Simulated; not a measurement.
# Br12K4Ti2, r2SCAN +U: a self-consistent calculation at fixed positions

Program: an electronic-structure code (development build), plane waves with its own PAW datasets. The cell is disordered. It was generated, and needn't be a real material.

## Input

Lengths are in Å, energies in eV and positions fractional. Keys for the starting density, mixing and convergence are left out.

```yaml
crystal:
  lattice:
    - [8.949089, -1.165006, -0.58718]
    - [0.457852, 8.882256, 0.264934]
    - [-1.986056, 0.621534, 7.509576]
  atoms:
    - { symbol: Br, position: [0.596536, 0.851518, 0.217119] }
    - { symbol: Br, position: [0.436318, 0.164886, 0.177908] }
    - { symbol: Br, position: [0.649202, 0.350811, 0.425789] }
    - { symbol: Br, position: [0.201135, 0.678134, 0.517328] }
    - { symbol: Br, position: [0.694052, 0.038378, 0.574462] }
    - { symbol: Br, position: [0.962036, 0.251501, 0.566821] }
    - { symbol: Br, position: [0.782984, 0.87137, 0.979322] }
    - { symbol: Br, position: [0.021566, 0.656154, 0.832213] }
    - { symbol: Br, position: [0.7088, 0.153093, 0.070576] }
    - { symbol: Br, position: [0.110847, 0.835994, 0.140571] }
    - { symbol: Br, position: [0.808412, 0.342193, 0.80635] }
    - { symbol: Br, position: [0.364463, 0.949146, 0.429116] }
    - { symbol: K, position: [0.41312, 0.531184, 0.014084] }
    - { symbol: K, position: [0.29209, 0.947884, 0.82612] }
    - { symbol: K, position: [0.59995, 0.658573, 0.621964] }
    - { symbol: K, position: [0.886223, 0.521342, 0.19598] }
    - { symbol: Ti, position: [0.951055, 0.936949, 0.410206] }
    - { symbol: Ti, position: [0.301253, 0.3411, 0.555578] }
kpoints:
  mp_grid: { grid: [2, 2, 3], shift: [0.0, 0.0, 0.5] }
magnetization:
  spin_polarized: false
scf:
  occupations: { method: cold, width: 0.1107 }
  lower_state_search: "off"
hamiltonian:
  pseudopotentials: { kind: paw }
  xc: r2scan
  hubbard:
    projectors: all-electron-ortho-atomic
    sites: [{ species: Ti, l: d, u_eff: 2.66 }]
basis:
  ecutwfc: 500
```

## Result

- Free energy: -44693.7570 eV per cell, -2482.9865 eV per atom (its zero depends on the PAW datasets)
- Energy extrapolated to zero smearing: -44693.7628 eV per cell
- Valence electrons: 144
- k-points at the start of the run: 8
- Spin: not polarised

Electrons near each atom are the smooth valence density's integral over a sphere (radii in Å: Br 1.40, K 1.40, Ti 1.40). The spheres may overlap, only waves up to 11 Å⁻¹ are summed, and the values aren't ionic charges.

| Atom | Electrons |
|---|---|
| Br 1 | 6.09 |
| Br 2 | 6.06 |
| Br 3 | 6.07 |
| Br 4 | 6.09 |
| Br 5 | 6.07 |
| Br 6 | 6.04 |
| Br 7 | 6.06 |
| Br 8 | 6.07 |
| Br 9 | 5.99 |
| Br 10 | 6.02 |
| Br 11 | 6.00 |
| Br 12 | 6.02 |
| K 13 | 7.79 |
| K 14 | 7.81 |
| K 15 | 7.82 |
| K 16 | 7.81 |
| Ti 17 | 10.19 |
| Ti 18 | 10.22 |

Eigenvalues of the Hubbard occupation matrices (for one spin):

- Ti 17 3d: 0.03 0.04 0.07 0.11 0.98
- Ti 18 3d: 0.01 0.02 0.05 0.15 0.98

Long-wave Fourier components of the smooth valence density, as its integral over the cell times exp(-iG·r), in electrons:

| h k l | d, Å | Re | Im |
|---|---|---|---|
| 0 1 0 | 8.846 | 8.42 | 6.36 |
| 1 0 0 | 8.541 | -2.35 | 7.41 |
| 0 0 1 | 7.349 | -13.9 | -4.13 |
| 1 0 -1 | 6.738 | -7.97 | 4.62 |
| 1 -1 0 | 6.309 | -5.59 | -5.82 |
| 1 1 0 | 5.992 | 6.87 | 9.70 |
| 0 1 1 | 5.869 | -0.28 | 0.00 |
| 1 -1 -1 | 5.663 | -0.78 | -7.74 |
| 0 1 -1 | 5.459 | -4.54 | 17.4 |
| 1 1 -1 | 5.101 | -11.3 | 0.30 |
| 1 0 1 | 4.856 | 4.00 | 6.33 |
| 0 2 0 | 4.423 | 4.83 | 14.5 |
| 2 0 -1 | 4.345 | -1.70 | 19.6 |
| 1 1 1 | 4.291 | 6.14 | 3.35 |

A later search on this cell and these settings reached a state 1.3 meV per atom lower, so the state above isn't the ground state.
